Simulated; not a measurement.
# CRh2B2Sm, a composed functional: a self-consistent calculation at fixed positions

Program: an electronic-structure code (development build), plane waves with its own PAW datasets. The cell is a known structure type with other elements put in, at an estimated volume. It was generated, and needn't be a real material.

## Input

Lengths are in Å, energies in eV and positions fractional. Keys for the starting density, mixing and convergence are left out.

```yaml
crystal:
  lattice:
    - [0.0, 3.79045408, 0.0]
    - [3.79045408, 0.0, 0.0]
    - [1.89522704, 1.89522704, -5.01843201]
  atoms:
    - { symbol: C, position: [0.0, 0.0, 0.0] }
    - { symbol: Rh, position: [0.75, 0.25, 0.5] }
    - { symbol: Rh, position: [0.25, 0.75, 0.5] }
    - { symbol: B, position: [0.14772, 0.14772, 0.70456] }
    - { symbol: B, position: [0.85228, 0.85228, 0.29544] }
    - { symbol: Sm, position: [0.5, 0.5, 0.0] }
kpoints:
  mp_grid: { grid: [5, 5, 4], shift: [0.0, 0.0, 0.5] }
magnetization:
  spin_polarized: false
scf:
  occupations: { method: fermi_dirac }
  lower_state_search: standard
hamiltonian:
  pseudopotentials: { kind: paw }
  xc: { exchange: r2scan, correlation: pbe }
basis:
  ecutwfc: 500
```

## Result

- Free energy: -21650.4041 eV per cell, -3608.4007 eV per atom (its zero depends on the PAW datasets)
- Energy extrapolated to zero smearing: -21650.3286 eV per cell
- Valence electrons: 60
- k-points at the start of the run: 50 (the crystal's symmetry wasn't imposed)
- Spin: not polarised

Electrons near each atom are the smooth valence density's integral over a sphere (radii in Å: C 1.06, Rh 1.40, B 1.15, Sm 1.40). The spheres may overlap, only waves up to 11 Å⁻¹ are summed, and the values aren't ionic charges.

| Atom | Electrons |
|---|---|
| C 1 | 4.23 |
| Rh 2 | 16.80 |
| Rh 3 | 16.80 |
| B 4 | 3.57 |
| B 5 | 3.57 |
| Sm 6 | 13.72 |

Long-wave Fourier components of the smooth valence density, as its integral over the cell times exp(-iG·r), in electrons:

| h k l | d, Å | Re | Im |
|---|---|---|---|
| 0 0 1 | 5.018 | -14.1 | 0.00 |
| 0 1 0 | 3.546 | -5.12 | 0.00 |
| 0 1 1 | 3.546 | -5.12 | 0.00 |
| 1 0 0 | 3.546 | -5.12 | 0.00 |
| 1 0 1 | 3.546 | -5.12 | 0.00 |
| 1 1 1 | 2.680 | -7.26 | 0.00 |
| 1 -1 0 | 2.680 | -7.26 | 0.00 |
| 0 0 2 | 2.509 | 25.4 | 0.00 |
| 0 1 2 | 2.508 | -7.00 | 0.00 |
| 0 1 -1 | 2.508 | -7.00 | 0.00 |
| 1 0 2 | 2.508 | -7.02 | 0.00 |
| 1 0 -1 | 2.508 | -7.02 | 0.00 |
| 1 1 0 | 2.364 | 24.7 | 0.00 |
| 1 1 2 | 2.364 | 24.7 | 0.00 |

This state isn't known to be the ground state.
